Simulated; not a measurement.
# N4OSeC2H6, a composed functional: a self-consistent calculation at fixed positions

Program: an electronic-structure code (development build), plane waves with its own PAW datasets. The system is an isolated atom, molecule or cluster in a periodic box.

## Input

Lengths are in Å, energies in eV and positions fractional. Keys for the starting density, mixing and convergence are left out.

```yaml
crystal:
  lattice:
    - [14.555799, 0.0, 0.0]
    - [0.0, 12.090631, 0.0]
    - [0.0, 0.0, 11.179495]
  atoms:
    - { symbol: "N", position: [0.359883306, 0.388768245, 0.491795901] }
    - { symbol: O, position: [0.288801862, 0.447735109, 0.516386787] }
    - { symbol: Se, position: [0.334478561, 0.564933214, 0.614289967] }
    - { symbol: "N", position: [0.391242481, 0.652314104, 0.4892464] }
    - { symbol: C, position: [0.491557843, 0.645688965, 0.517391123] }
    - { symbol: C, position: [0.579640453, 0.636401296, 0.530377126] }
    - { symbol: "N", position: [0.674769118, 0.629706123, 0.546940726] }
    - { symbol: "N", position: [0.711198138, 0.566266619, 0.459418096] }
    - { symbol: H, position: [0.387151454, 0.347685896, 0.570176086] }
    - { symbol: H, position: [0.411066481, 0.417168297, 0.444774936] }
    - { symbol: H, position: [0.385902844, 0.603110415, 0.403821469] }
    - { symbol: H, position: [0.676986283, 0.586327893, 0.623977484] }
    - { symbol: H, position: [0.683070158, 0.491856421, 0.456040671] }
    - { symbol: H, position: [0.699223888, 0.599192776, 0.376022516] }
kpoints:
  mp_grid: { grid: [1, 1, 1], shift: [0.0, 0.0, 0.0] }
magnetization:
  spin_polarized: false
scf:
  occupations: { method: fixed }
  lower_state_search: "off"
hamiltonian:
  pseudopotentials: { kind: paw }
  xc: { exchange: r2scan, correlation: pbe }
basis:
  ecutwfc: 500
```

## Result

- Free energy: -8176.0986 eV per cell, -584.0070 eV per atom (its zero depends on the PAW datasets)
- Valence electrons: 56
- k-points at the start of the run: 1
- Spin: not polarised

Electrons near each atom are the smooth valence density's integral over a sphere (radii in Å: N 1.02, O 0.95, Se 1.40, C 1.06, H 0.66). The spheres may overlap, only waves up to 11 Å⁻¹ are summed, and the values aren't ionic charges.

| Atom | Electrons |
|---|---|
| N 1 | 5.84 |
| O 2 | 5.96 |
| Se 3 | 15.22 |
| N 4 | 5.08 |
| C 5 | 4.33 |
| C 6 | 4.53 |
| N 7 | 5.73 |
| N 8 | 5.70 |
| H 9 | 0.87 |
| H 10 | 1.06 |
| H 11 | 0.78 |
| H 12 | 0.99 |
| H 13 | 1.04 |
| H 14 | 0.95 |

Long-wave Fourier components of the smooth valence density, as its integral over the cell times exp(-iG·r), in electrons:

| h k l | d, Å | Re | Im |
|---|---|---|---|
| 1 0 0 | 14.556 | -30.3 | -14.5 |
| 0 1 0 | 12.091 | -43.6 | 17.1 |
| 0 0 1 | 11.180 | -49.1 | 10.8 |
| 1 1 0 | 9.301 | 18.2 | 1.61 |
| 1 -1 0 | 9.301 | 26.4 | 23.8 |
| 1 0 1 | 8.866 | 35.1 | 5.68 |
| 1 0 -1 | 8.866 | 18.4 | 17.3 |
| 0 1 1 | 8.208 | 33.2 | -23.7 |
| 0 1 -1 | 8.208 | 42.5 | -5.31 |
| 2 0 0 | 7.278 | -14.7 | 16.8 |
| 1 1 1 | 7.150 | -20.0 | 6.89 |
| 1 1 -1 | 7.150 | -9.33 | -7.32 |
| 1 -1 1 | 7.150 | -34.8 | -17.1 |
| 1 -1 -1 | 7.150 | -13.5 | -22.4 |

This state isn't known to be the ground state.
